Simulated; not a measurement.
# NiV2Se4, PBE: a self-consistent calculation at fixed positions

Program: an electronic-structure code (development build), plane waves with its own PAW datasets. The cell is disordered. It was generated, and needn't be a real material.

## Input

Lengths are in Å, energies in eV and positions fractional. Keys for the starting density, mixing and convergence are left out.

```yaml
crystal:
  lattice:
    - [4.397177, -0.33371, 0.33042]
    - [0.756279, 5.541691, 0.827308]
    - [-0.285576, -0.01933, 5.385325]
  atoms:
    - { symbol: Ni, position: [0.779888, 0.638581, 0.754875] }
    - { symbol: V, position: [0.586453, 0.550569, 0.254354] }
    - { symbol: V, position: [0.307849, 0.349094, 0.724417] }
    - { symbol: Se, position: [0.463986, 0.073802, 0.349207] }
    - { symbol: Se, position: [0.061258, 0.825764, 0.213145] }
    - { symbol: Se, position: [0.257746, 0.862983, 0.759481] }
    - { symbol: Se, position: [0.819185, 0.202668, 0.989714] }
kpoints:
  mp_grid: { grid: [4, 3, 4], shift: [0.0, 0.5, 0.5] }
magnetization:
  spin_polarized: false
scf:
  occupations: { method: fermi_dirac }
  lower_state_search: "off"
hamiltonian:
  pseudopotentials: { kind: paw }
  xc: pbe
basis:
  ecutwfc: 420
```

## Result

- Free energy: -33537.8231 eV per cell, -4791.1176 eV per atom (its zero depends on the PAW datasets)
- Energy extrapolated to zero smearing: -33537.6686 eV per cell
- Valence electrons: 108
- k-points at the start of the run: 24
- Spin: not polarised

Electrons near each atom are the smooth valence density's integral over a sphere (radii in Å: Ni 1.38, V 1.40, Se 1.40). The spheres may overlap, only waves up to 11 Å⁻¹ are summed, and the values aren't ionic charges.

| Atom | Electrons |
|---|---|
| Ni 1 | 17.45 |
| V 2 | 11.82 |
| V 3 | 11.82 |
| Se 4 | 15.12 |
| Se 5 | 15.16 |
| Se 6 | 15.10 |
| Se 7 | 15.15 |

Long-wave Fourier components of the smooth valence density, as its integral over the cell times exp(-iG·r), in electrons:

| h k l | d, Å | Re | Im |
|---|---|---|---|
| 0 1 0 | 5.589 | 4.51 | 10.4 |
| 0 0 1 | 5.343 | 8.18 | 6.14 |
| 1 0 0 | 4.411 | -5.28 | 2.08 |
| 0 1 1 | 4.151 | -3.24 | -16.7 |
| 0 1 -1 | 3.626 | 2.97 | 8.15 |
| 1 1 0 | 3.582 | 6.18 | -5.70 |
| 1 0 1 | 3.423 | 18.2 | 17.7 |
| 1 0 -1 | 3.380 | 11.5 | 6.39 |
| 1 -1 0 | 3.354 | 0.74 | -29.1 |
| 1 1 1 | 3.118 | 30.1 | -16.0 |
| 1 -1 -1 | 2.936 | -1.46 | 2.53 |
| 1 1 -1 | 2.851 | 8.78 | 9.28 |
| 0 2 0 | 2.795 | -8.28 | -5.64 |
| 1 -1 1 | 2.754 | -7.43 | 12.3 |

This state isn't known to be the ground state.
